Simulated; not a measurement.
# Sr2Ga2H2Si2, r2SCAN: a self-consistent calculation at fixed positions

Program: an electronic-structure code (development build), plane waves with its own PAW datasets. The cell is strained, with displaced atoms. It was generated, and needn't be a real material.

## Input

Lengths are in Å, energies in eV and positions fractional. Keys for the starting density, mixing and convergence are left out.

```yaml
crystal:
  lattice:
    - [6.390246, 3.570338, 0.123847]
    - [-2.175864, 3.649635, 0.045336]
    - [0.046889, 0.0896, 4.953519]
  atoms:
    - { symbol: Sr, position: [0.001035, 0.990958, 0.999023] }
    - { symbol: Sr, position: [0.499332, 0.500519, 0.001165] }
    - { symbol: Ga, position: [0.337228, 0.00538, 0.556616] }
    - { symbol: Ga, position: [0.837577, 0.487856, 0.551386] }
    - { symbol: H, position: [0.333318, 0.011277, 0.901846] }
    - { symbol: H, position: [0.828118, 0.497405, 0.906963] }
    - { symbol: Si, position: [0.164641, 0.498067, 0.447879] }
    - { symbol: Si, position: [0.664758, 0.005374, 0.434854] }
kpoints:
  mp_grid: { grid: [3, 4, 4], shift: [0.5, 0.0, 0.5] }
magnetization:
  spin_polarized: false
scf:
  occupations: { method: fermi_dirac }
  lower_state_search: "off"
hamiltonian:
  pseudopotentials: { kind: paw }
  xc: r2scan
basis:
  ecutwfc: 500
```

## Result

- Free energy: -16004.6852 eV per cell, -2000.5857 eV per atom (its zero depends on the PAW datasets)
- Energy extrapolated to zero smearing: -16004.6840 eV per cell
- Valence electrons: 56
- k-points at the start of the run: 24
- Spin: not polarised

Electrons near each atom are the smooth valence density's integral over a sphere (radii in Å: Sr 1.40, Ga 1.40, H 0.66, Si 1.40). The spheres may overlap, only waves up to 11 Å⁻¹ are summed, and the values aren't ionic charges.

| Atom | Electrons |
|---|---|
| Sr 1 | 8.03 |
| Sr 2 | 8.03 |
| Ga 3 | 12.25 |
| Ga 4 | 12.22 |
| H 5 | 0.70 |
| H 6 | 0.69 |
| Si 7 | 3.33 |
| Si 8 | 3.31 |

Long-wave Fourier components of the smooth valence density, as the integral over the cell of the density times exp(-iG·r), in electrons:

| h k l | d, Å | Re | Im |
|---|---|---|---|
| 1 0 0 | 7.314 | 0.00 | -0.08 |
| 0 0 1 | 4.950 | -10.1 | 6.51 |
| 0 1 0 | 4.247 | 0.01 | -0.96 |
| 1 0 1 | 4.167 | 0.31 | -0.09 |
| 1 0 -1 | 4.035 | -0.55 | -0.05 |
| 1 -1 0 | 3.719 | -2.16 | -15.6 |
| 2 0 0 | 3.657 | -0.48 | 16.0 |
| 1 1 0 | 3.627 | -1.47 | -15.3 |
| 0 1 1 | 3.259 | 0.45 | 1.58 |
| 0 1 -1 | 3.188 | -0.25 | 0.99 |
| 2 0 1 | 2.991 | 10.5 | -15.3 |
| 1 1 1 | 2.978 | 24.7 | 9.18 |
| 1 -1 -1 | 2.976 | 12.3 | 14.5 |
| 1 -1 1 | 2.971 | 25.3 | 8.18 |

This state isn't known to be the ground state.
